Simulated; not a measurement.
# Sr4Cr2Cl8, r2SCAN: a self-consistent calculation at fixed positions

Program: an electronic-structure code (development build), plane waves with its own PAW datasets. The cell is a known structure type with other elements put in, at an estimated volume. It was generated, and needn't be a real material.

## Input

Lengths are in Å, energies in eV and positions fractional. Keys for the starting density, mixing and convergence are left out.

```yaml
crystal:
  lattice:
    - [-8.185773, 0.0, 0.0]
    - [3.745601, -4.143874, 5.591303]
    - [-3.745601, 4.143874, 5.591303]
  atoms:
    - { symbol: Sr, position: [0.75, 0.812, 0.812] }
    - { symbol: Sr, position: [0.25, 0.188, 0.188] }
    - { symbol: Sr, position: [0.0, 0.5, 0.5] }
    - { symbol: Sr, position: [0.5, 0.5, 0.5] }
    - { symbol: Cr, position: [0.5, 0.0, 0.5] }
    - { symbol: Cr, position: [0.0, 0.5, 0.0] }
    - { symbol: Cl, position: [0.9982, 0.2613, 0.7533] }
    - { symbol: Cl, position: [0.5018, 0.7533, 0.2613] }
    - { symbol: Cl, position: [0.0018, 0.7387, 0.2467] }
    - { symbol: Cl, position: [0.4982, 0.2467, 0.7387] }
    - { symbol: Cl, position: [0.0023, 0.266, 0.25] }
    - { symbol: Cl, position: [0.4977, 0.25, 0.266] }
    - { symbol: Cl, position: [0.9977, 0.734, 0.75] }
    - { symbol: Cl, position: [0.5023, 0.75, 0.734] }
kpoints:
  mp_grid: { grid: [3, 3, 3], shift: [0.0, 0.0, 0.0] }
magnetization:
  spin_polarized: false
scf:
  occupations: { method: fermi_dirac }
  lower_state_search: "off"
hamiltonian:
  pseudopotentials: { kind: paw }
  xc: r2scan
basis:
  ecutwfc: 500
```

## Result

- Free energy: -29665.3734 eV per cell, -2118.9552 eV per atom (its zero depends on the PAW datasets)
- Energy extrapolated to zero smearing: -29665.1957 eV per cell
- Valence electrons: 124
- k-points at the start of the run: 10
- Spin: not polarised

Electrons near each atom are the smooth valence density's integral over a sphere (radii in Å: Sr 1.40, Cr 1.40, Cl 1.28). The spheres may overlap, only waves up to 11 Å⁻¹ are summed, and the values aren't ionic charges.

| Atom | Electrons |
|---|---|
| Sr 1 | 8.55 |
| Sr 2 | 8.55 |
| Sr 3 | 8.11 |
| Sr 4 | 8.11 |
| Cr 5 | 12.83 |
| Cr 6 | 12.83 |
| Cl 7 | 6.26 |
| Cl 8 | 6.26 |
| Cl 9 | 6.26 |
| Cl 10 | 6.26 |
| Cl 11 | 6.45 |
| Cl 12 | 6.45 |
| Cl 13 | 6.45 |
| Cl 14 | 6.45 |

Long-wave Fourier components of the smooth valence density, as its integral over the cell times exp(-iG·r), in electrons:

| h k l | d, Å | Re | Im |
|---|---|---|---|
| 0 0 1 | 6.658 | -11.9 | 0.00 |
| 0 1 0 | 6.658 | -11.9 | 0.00 |
| 1 0 1 | 6.590 | 12.4 | 0.00 |
| 1 -1 0 | 6.590 | -12.4 | 0.00 |
| 0 1 1 | 5.591 | -20.2 | 0.00 |
| 0 1 -1 | 4.144 | 2.78 | 0.00 |
| 1 1 1 | 4.113 | -8.76 | 0.00 |
| 1 -1 -1 | 4.113 | 8.76 | 0.00 |
| 2 -1 1 | 4.079 | -22.1 | 0.00 |
| 1 0 2 | 3.951 | -8.80 | 0.00 |
| 1 -2 0 | 3.951 | 8.80 | 0.00 |
| 1 0 -1 | 3.620 | 33.5 | 0.00 |
| 1 1 0 | 3.620 | -33.5 | 0.00 |
| 2 0 1 | 3.587 | -17.2 | 0.00 |

This state isn't known to be the ground state.
